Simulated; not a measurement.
# SSc, r2SCAN: a self-consistent calculation at fixed positions

Program: an electronic-structure code (development build), plane waves with its own PAW datasets. The cell is a crystal's, with a point defect. It was generated, and needn't be a real material.

## Input

Lengths are in Å, energies in eV and positions fractional. Keys for the starting density, mixing and convergence are left out.

```yaml
crystal:
  lattice:
    - [-0.034249, 2.545966, 2.566876]
    - [2.5074, -0.025095, 2.557721]
    - [2.504635, 2.534046, -0.022329]
  atoms:
    - { symbol: S, position: [0.464423, 0.501555, 0.524771] }
    - { symbol: Sc, position: [0.958165, 0.021012, 0.014502] }
kpoints:
  mp_grid: { grid: [6, 6, 6], shift: [0.0, 0.0, 0.5] }
magnetization:
  spin_polarized: false
scf:
  occupations: { method: cold, width: 0.0603 }
  lower_state_search: "off"
hamiltonian:
  pseudopotentials: { kind: paw }
  xc: r2scan
basis:
  ecutwfc: 500
```

## Result

- Free energy: -3050.5784 eV per cell, -1525.2892 eV per atom (its zero depends on the PAW datasets)
- Energy extrapolated to zero smearing: -3050.5782 eV per cell
- Valence electrons: 17
- k-points at the start of the run: 108
- Spin: not polarised

Electrons near each atom are the smooth valence density's integral over a sphere (radii in Å: S 1.32, Sc 1.40). The spheres may overlap, only waves up to 11 Å⁻¹ are summed, and the values aren't ionic charges.

| Atom | Electrons |
|---|---|
| S 1 | 5.66 |
| Sc 2 | 9.79 |

Long-wave Fourier components of the smooth valence density, as the integral over the cell of the density times exp(-iG·r), in electrons:

| h k l | d, Å | Re | Im |
|---|---|---|---|
| 1 0 0 | 2.965 | 3.50 | 1.05 |
| 0 1 0 | 2.951 | 3.59 | -0.81 |
| 0 0 1 | 2.946 | 3.65 | -0.16 |
| 1 1 1 | 2.912 | 3.64 | 0.10 |
| 1 1 0 | 2.573 | 7.36 | 1.13 |
| 1 0 1 | 2.552 | 7.28 | 1.06 |
| 0 1 1 | 2.523 | 7.06 | -1.50 |
| 0 1 -1 | 1.817 | 3.97 | -0.07 |
| 1 0 -1 | 1.813 | 3.70 | 1.38 |
| 1 -1 0 | 1.808 | 3.64 | 1.43 |
| 2 1 1 | 1.807 | 3.75 | 1.16 |
| 1 2 1 | 1.790 | 3.82 | -0.29 |
| 1 1 2 | 1.781 | 3.78 | -0.21 |
| 1 1 -1 | 1.553 | 2.55 | 0.58 |

This state isn't known to be the ground state.
